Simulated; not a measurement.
# Ti2Cu2La2, r2SCAN: a self-consistent calculation at fixed positions

Program: an electronic-structure code (development build), plane waves with its own PAW datasets. The cell is a known structure type with other elements put in, at an estimated volume. It was generated, and needn't be a real material.

## Input

Lengths are in Å, energies in eV and positions fractional. Keys for the starting density, mixing and convergence are left out.

```yaml
crystal:
  lattice:
    - [2.140175, 3.706892, 0.0]
    - [-2.140175, 3.706892, 0.0]
    - [0.0, 0.0, 7.414724]
  atoms:
    - { symbol: Ti, position: [0.3333, 0.3334, 0.4582] }
    - { symbol: Ti, position: [0.6666, 0.6667, 0.9582] }
    - { symbol: Cu, position: [0.3333, 0.3334, 0.0014] }
    - { symbol: Cu, position: [0.6666, 0.6667, 0.5014] }
    - { symbol: La, position: [0.0, 0.0, 0.25] }
    - { symbol: La, position: [0.0, 0.0, 0.75] }
kpoints:
  mp_grid: { grid: [5, 5, 3], shift: [0.0, 0.0, 0.0] }
magnetization:
  spin_polarized: false
scf:
  occupations: { method: fermi_dirac }
  lower_state_search: "off"
hamiltonian:
  pseudopotentials: { kind: paw }
  xc: r2scan
basis:
  ecutwfc: 500
```

## Result

- Free energy: -30798.3118 eV per cell, -5133.0520 eV per atom (its zero depends on the PAW datasets)
- Energy extrapolated to zero smearing: -30798.1878 eV per cell
- Valence electrons: 84
- k-points at the start of the run: 24
- Spin: not polarised

Electrons near each atom are the smooth valence density's integral over a sphere (radii in Å: Ti 1.40, Cu 1.40, La 1.40). The spheres may overlap, only waves up to 11 Å⁻¹ are summed, and the values aren't ionic charges.

| Atom | Electrons |
|---|---|
| Ti 1 | 11.03 |
| Ti 2 | 11.03 |
| Cu 3 | 18.81 |
| Cu 4 | 18.81 |
| La 5 | 8.43 |
| La 6 | 8.43 |

Long-wave Fourier components of the smooth valence density, as its integral over the cell times exp(-iG·r), in electrons:

| h k l | d, Å | Re | Im |
|---|---|---|---|
| 0 0 2 | 3.707 | 35.5 | 7.90 |
| 1 1 0 | 3.707 | -13.3 | 0.00 |
| 0 1 0 | 3.707 | -13.3 | 0.01 |
| 1 0 0 | 3.707 | -13.3 | -0.01 |
| 1 1 1 | 3.316 | 3.73 | 13.3 |
| 1 1 -1 | 3.316 | -3.73 | 13.3 |
| 0 1 1 | 3.316 | -3.73 | -13.3 |
| 0 1 -1 | 3.316 | 3.72 | -13.3 |
| 1 0 1 | 3.316 | -3.72 | -13.3 |
| 1 0 -1 | 3.316 | 3.73 | -13.3 |
| 1 1 2 | 2.621 | -25.2 | -3.01 |
| 1 1 -2 | 2.621 | -25.2 | 3.01 |
| 0 1 2 | 2.621 | -25.2 | -3.01 |
| 0 1 -2 | 2.621 | -25.2 | 3.02 |

This state isn't known to be the ground state.
